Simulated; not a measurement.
# CdRe3LaPb3, PBE +U: a self-consistent calculation at fixed positions

Program: an electronic-structure code (development build), plane waves with its own PAW datasets. The cell is a stack of two films. It was generated, and needn't be a real material.

## Input

Lengths are in Å, energies in eV and positions fractional. Keys for the starting density, mixing and convergence are left out.

```yaml
crystal:
  lattice:
    - [5.023335, -0.131954, 0.080221]
    - [-0.131954, 4.970127, -0.006492]
    - [0.170472, -0.013796, 10.72868]
  atoms:
    - { symbol: Cd, position: [0.82087, 0.572747, 0.113846] }
    - { symbol: Re, position: [0.310731, 0.039425, 0.122492] }
    - { symbol: Re, position: [0.337895, 0.531461, 0.373059] }
    - { symbol: Re, position: [0.801744, 0.032702, 0.344101] }
    - { symbol: La, position: [0.296096, 0.341675, 0.655799] }
    - { symbol: Pb, position: [0.794654, 0.855951, 0.67187] }
    - { symbol: Pb, position: [0.268537, 0.817196, 0.872231] }
    - { symbol: Pb, position: [0.772747, 0.285031, 0.880928] }
kpoints:
  mp_grid: { grid: [4, 4, 2], shift: [0.5, 0.5, 0.5] }
magnetization:
  spin_polarized: false
scf:
  occupations: { method: fermi_dirac, width: 0.046 }
  lower_state_search: "off"
hamiltonian:
  pseudopotentials: { kind: paw }
  xc: pbe
  hubbard:
    projectors: all-electron-ortho-atomic
    sites: [{ species: Re, l: d, u_eff: 2.36 }]
basis:
  ecutwfc: 420
```

## Result

- Free energy: -82803.9869 eV per cell, -10350.4984 eV per atom (its zero depends on the PAW datasets)
- Energy extrapolated to zero smearing: -82803.9547 eV per cell
- Valence electrons: 118
- k-points at the start of the run: 16
- Spin: not polarised

Electrons near each atom are the smooth valence density's integral over a sphere (radii in Å: Cd 1.40, Re 1.40, La 1.40, Pb 1.40). The spheres may overlap, only waves up to 11 Å⁻¹ are summed, and the values aren't ionic charges.

| Atom | Electrons |
|---|---|
| Cd 1 | 18.53 |
| Re 2 | 12.97 |
| Re 3 | 12.93 |
| Re 4 | 12.86 |
| La 5 | 8.18 |
| Pb 6 | 12.03 |
| Pb 7 | 12.05 |
| Pb 8 | 12.02 |

Eigenvalues of the Hubbard occupation matrices (for one spin):

- Re 2 5d: 0.20 0.38 0.67 0.81 0.91
- Re 3 5d: 0.12 0.32 0.77 0.82 0.85
- Re 4 5d: 0.22 0.30 0.76 0.79 0.85

Long-wave Fourier components of the smooth valence density, as its integral over the cell times exp(-iG·r), in electrons:

| h k l | d, Å | Re | Im |
|---|---|---|---|
| 0 0 1 | 10.725 | 13.9 | -6.20 |
| 0 0 2 | 5.362 | -10.7 | 0.04 |
| 1 0 0 | 5.016 | 1.68 | 8.90 |
| 0 1 0 | 4.965 | 0.95 | 6.33 |
| 1 0 1 | 4.600 | 5.92 | 4.32 |
| 0 1 -1 | 4.508 | -1.51 | -3.23 |
| 0 1 1 | 4.503 | -1.37 | 6.66 |
| 1 0 -1 | 4.489 | 2.96 | 3.09 |
| 1 0 2 | 3.723 | 5.72 | -9.21 |
| 0 1 -2 | 3.646 | -13.8 | -4.59 |
| 0 1 2 | 3.641 | -0.77 | 1.36 |
| 1 -1 0 | 3.626 | -0.65 | -4.41 |
| 1 0 -2 | 3.607 | -7.61 | 1.84 |
| 0 0 3 | 3.575 | 3.47 | -15.3 |

A later search on this cell and these settings reached a state 4.7 meV per atom lower, so the state above isn't the ground state.
